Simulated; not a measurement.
# Li2CuO2, a composed functional: a self-consistent calculation at fixed positions

Program: an electronic-structure code (development build), plane waves with its own PAW datasets. The cell matches entry 1006072 of the Crystallography Open Database, at 1.020 times its volume per atom.

## Input

Lengths are in Å, energies in eV and positions fractional. Keys for the starting density, mixing and convergence are left out.

```yaml
crystal:
  lattice:
    - [-1.83930844, 1.4395555, 4.71966763]
    - [1.83930844, -1.4395555, 4.71966763]
    - [1.83930844, 1.4395555, -4.71966763]
  atoms:
    - { symbol: Li, position: [0.2869, 0.7869, 0.5] }
    - { symbol: Li, position: [0.7131, 0.2131, 0.5] }
    - { symbol: Cu, position: [0.0, 0.5, 0.5], spin: 1.0 }
    - { symbol: O, position: [0.3577, 0.3577, 0.0] }
    - { symbol: O, position: [0.6423, 0.6423, 0.0] }
kpoints:
  mp_grid: { grid: [6, 5, 8], shift: [0, 0, 0] }
magnetization:
  spin_polarized: true
scf:
  occupations: { method: fermi_dirac }
hamiltonian:
  pseudopotentials: { kind: paw }
  xc:
    exchange: pbe
    correlation: pbe
    exx: [{ coeff: 0.27, omega: 0.965 }, { coeff: 0.111 }]
basis:
  ecutwfc: 420
```

## Result

- Free energy: -8170.1829 eV per cell, -1634.0366 eV per atom (its zero depends on the PAW datasets)
- Energy extrapolated to zero smearing: -8170.1829 eV per cell
- Valence electrons: 37
- k-points at the start of the run: 122
- Spin: collinear
- Total spin moment of the cell: about 1.0 μB

Electrons near each atom are the smooth valence density's integral over a sphere (radii in Å: Li 1.40, Cu 1.40, O 0.95). The spheres may overlap, only waves up to 11 Å⁻¹ are summed, and the values aren't ionic charges. The spin moments are the program's own, from other spheres that don't overlap.

| Atom | Electrons | Spin moment, μB |
|---|---|---|
| Li 1 | 3.77 | 0.00 |
| Li 2 | 3.77 | 0.00 |
| Cu 3 | 18.94 | 0.69 |
| O 4 | 5.73 | 0.16 |
| O 5 | 5.73 | 0.16 |

Long-wave Fourier components of the smooth valence density, as its integral over the cell times exp(-iG·r), in electrons:

| h k l | d, Å | Re | Im |
|---|---|---|---|
| 1 1 -1 | 4.720 | 10.1 | 0.00 |
| 0 1 0 | 3.428 | -20.5 | 0.00 |
| 1 0 -1 | 3.428 | -20.5 | 0.00 |
| 0 1 -1 | 2.754 | 7.66 | 0.00 |
| 1 0 0 | 2.754 | 7.66 | 0.00 |
| 2 1 -2 | 2.391 | -8.19 | 0.00 |
| 1 2 -1 | 2.391 | -8.19 | 0.00 |
| 2 2 -2 | 2.360 | 8.07 | 0.00 |
| 0 0 1 | 2.267 | -8.61 | 0.00 |
| 1 -1 0 | 2.267 | -8.61 | 0.00 |
| 1 2 -2 | 2.124 | 19.9 | 0.00 |
| 2 1 -1 | 2.124 | 19.9 | 0.00 |
| 0 2 -1 | 2.044 | -10.2 | 0.00 |
| 1 1 0 | 2.044 | -10.2 | 0.00 |

This state isn't known to be the ground state.
